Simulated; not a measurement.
# LuK2B2O6, r2SCAN: a self-consistent calculation at fixed positions

Program: an electronic-structure code (development build), plane waves with its own PAW datasets. The cell is a known structure type with other elements put in, then strained and with its atoms displaced. It was generated, and needn't be a real material.

## Input

Lengths are in Å, energies in eV and positions fractional. Keys for the starting density, mixing and convergence are left out.

```yaml
crystal:
  lattice:
    - [2.906541, 4.866867, -0.028127]
    - [-2.672403, 4.731687, 0.063148]
    - [-0.178934, -3.177169, 6.156856]
  atoms:
    - { symbol: Lu, position: [0.980941, 0.015744, 0.974078] }
    - { symbol: K, position: [0.190083, 0.217221, 0.621064] }
    - { symbol: K, position: [0.803217, 0.794923, 0.384001] }
    - { symbol: B, position: [0.427245, 0.39484, 0.211764] }
    - { symbol: B, position: [0.572786, 0.556487, 0.769505] }
    - { symbol: O, position: [0.255751, 0.270049, 0.214656] }
    - { symbol: O, position: [0.723282, 0.239921, 0.205343] }
    - { symbol: O, position: [0.258841, 0.699725, 0.212545] }
    - { symbol: O, position: [0.341607, 0.73115, 0.768645] }
    - { symbol: O, position: [0.718506, 0.769065, 0.787398] }
    - { symbol: O, position: [0.740305, 0.266222, 0.760005] }
kpoints:
  mp_grid: { grid: [4, 4, 3], shift: [0.5, 0.0, 0.0] }
magnetization:
  spin_polarized: false
scf:
  occupations: { method: fermi_dirac, width: 0.0431 }
  lower_state_search: "off"
hamiltonian:
  pseudopotentials: { kind: paw }
  xc: r2scan
basis:
  ecutwfc: 500
```

## Result

- Free energy: -21563.5824 eV per cell, -1960.3257 eV per atom (its zero depends on the PAW datasets)
- Energy extrapolated to zero smearing: -21563.5615 eV per cell
- Valence electrons: 85
- k-points at the start of the run: 24
- Spin: not polarised

Electrons near each atom are the smooth valence density's integral over a sphere (radii in Å: Lu 1.40, K 1.40, B 1.15, O 0.95). The spheres may overlap, only waves up to 11 Å⁻¹ are summed, and the values aren't ionic charges.

| Atom | Electrons |
|---|---|
| Lu 1 | 23.09 |
| K 2 | 7.82 |
| K 3 | 7.82 |
| B 4 | 4.42 |
| B 5 | 5.54 |
| O 6 | 5.75 |
| O 7 | 5.78 |
| O 8 | 5.74 |
| O 9 | 6.03 |
| O 10 | 5.64 |
| O 11 | 5.95 |

Long-wave Fourier components of the smooth valence density, as its integral over the cell times exp(-iG·r), in electrons:

| h k l | d, Å | Re | Im |
|---|---|---|---|
| 0 0 1 | 6.166 | 18.3 | 4.09 |
| 1 0 0 | 4.728 | 16.1 | 3.37 |
| 1 1 -1 | 4.632 | 15.6 | -2.68 |
| 0 1 0 | 4.608 | 18.0 | -2.90 |
| 1 0 -1 | 4.391 | 20.1 | 1.69 |
| 1 1 0 | 4.272 | 21.3 | 1.39 |
| 0 1 -1 | 4.150 | 19.7 | -6.12 |
| 0 1 1 | 3.357 | 12.0 | 1.80 |
| 1 0 1 | 3.330 | 8.97 | 2.41 |
| 1 1 -2 | 3.315 | 9.79 | -2.44 |
| 0 0 2 | 3.083 | -10.3 | 2.51 |
| 1 0 -2 | 2.993 | 36.6 | -3.33 |
| 1 1 1 | 2.941 | 34.8 | 3.75 |
| 0 1 -2 | 2.867 | 33.6 | -7.46 |

This state isn't known to be the ground state.
